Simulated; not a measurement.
# Sb4Re8, r2SCAN: a self-consistent calculation at fixed positions

Program: an electronic-structure code (development build), plane waves with its own PAW datasets. The cell is a known structure type with other elements put in, at an estimated volume. It was generated, and needn't be a real material.

## Input

Lengths are in Å, energies in eV and positions fractional. Keys for the starting density, mixing and convergence are left out.

```yaml
crystal:
  lattice:
    - [10.64808, 0.0, 0.0]
    - [0.0, 5.875534, 0.0]
    - [0.0, 0.0, 3.117003]
  atoms:
    - { symbol: Sb, position: [0.11, 0.395, 0.25] }
    - { symbol: Sb, position: [0.89, 0.605, 0.75] }
    - { symbol: Sb, position: [0.61, 0.105, 0.75] }
    - { symbol: Sb, position: [0.39, 0.895, 0.25] }
    - { symbol: Re, position: [0.0655, 0.8295, 0.25] }
    - { symbol: Re, position: [0.9345, 0.1705, 0.75] }
    - { symbol: Re, position: [0.5655, 0.6705, 0.75] }
    - { symbol: Re, position: [0.4345, 0.3295, 0.25] }
    - { symbol: Re, position: [0.715, 0.352, 0.25] }
    - { symbol: Re, position: [0.285, 0.648, 0.75] }
    - { symbol: Re, position: [0.215, 0.148, 0.75] }
    - { symbol: Re, position: [0.785, 0.852, 0.25] }
kpoints:
  mp_grid: { grid: [2, 3, 6], shift: [0.5, 0.5, 0.5] }
magnetization:
  spin_polarized: false
scf:
  occupations: { method: cold, width: 0.02 }
  lower_state_search: "off"
hamiltonian:
  pseudopotentials: { kind: paw }
  xc: r2scan
basis:
  ecutwfc: 500
```

## Result

- Free energy: -113033.7762 eV per cell, -9419.4813 eV per atom (its zero depends on the PAW datasets)
- Energy extrapolated to zero smearing: -113033.7767 eV per cell
- Valence electrons: 180
- k-points at the start of the run: 6
- Spin: not polarised

Electrons near each atom are the smooth valence density's integral over a sphere (radii in Å: Sb 1.40, Re 1.40). The spheres may overlap, only waves up to 11 Å⁻¹ are summed, and the values aren't ionic charges.

| Atom | Electrons |
|---|---|
| Sb 1 | 13.88 |
| Sb 2 | 13.88 |
| Sb 3 | 13.88 |
| Sb 4 | 13.88 |
| Re 5 | 13.66 |
| Re 6 | 13.66 |
| Re 7 | 13.66 |
| Re 8 | 13.66 |
| Re 9 | 13.98 |
| Re 10 | 13.98 |
| Re 11 | 13.98 |
| Re 12 | 13.98 |

Long-wave Fourier components of the smooth valence density, as its integral over the cell times exp(-iG·r), in electrons:

| h k l | d, Å | Re | Im |
|---|---|---|---|
| 2 0 0 | 5.324 | -1.81 | 0.00 |
| 1 1 0 | 5.144 | -2.13 | 0.00 |
| 1 -1 0 | 5.144 | -2.13 | 0.00 |
| 2 1 0 | 3.945 | -13.3 | 0.00 |
| 2 -1 0 | 3.945 | 13.3 | 0.00 |
| 3 1 0 | 3.038 | 6.60 | 0.00 |
| 3 -1 0 | 3.038 | 6.60 | 0.00 |
| 1 0 1 | 2.991 | -3.51 | 0.00 |
| 1 0 -1 | 2.991 | 3.51 | 0.00 |
| 0 2 0 | 2.938 | -18.3 | 0.00 |
| 1 2 0 | 2.832 | 2.33 | 0.00 |
| 1 -2 0 | 2.832 | -2.33 | 0.00 |
| 1 1 1 | 2.666 | 13.0 | 0.00 |
| 1 1 -1 | 2.666 | -13.0 | 0.00 |

This state isn't known to be the ground state.
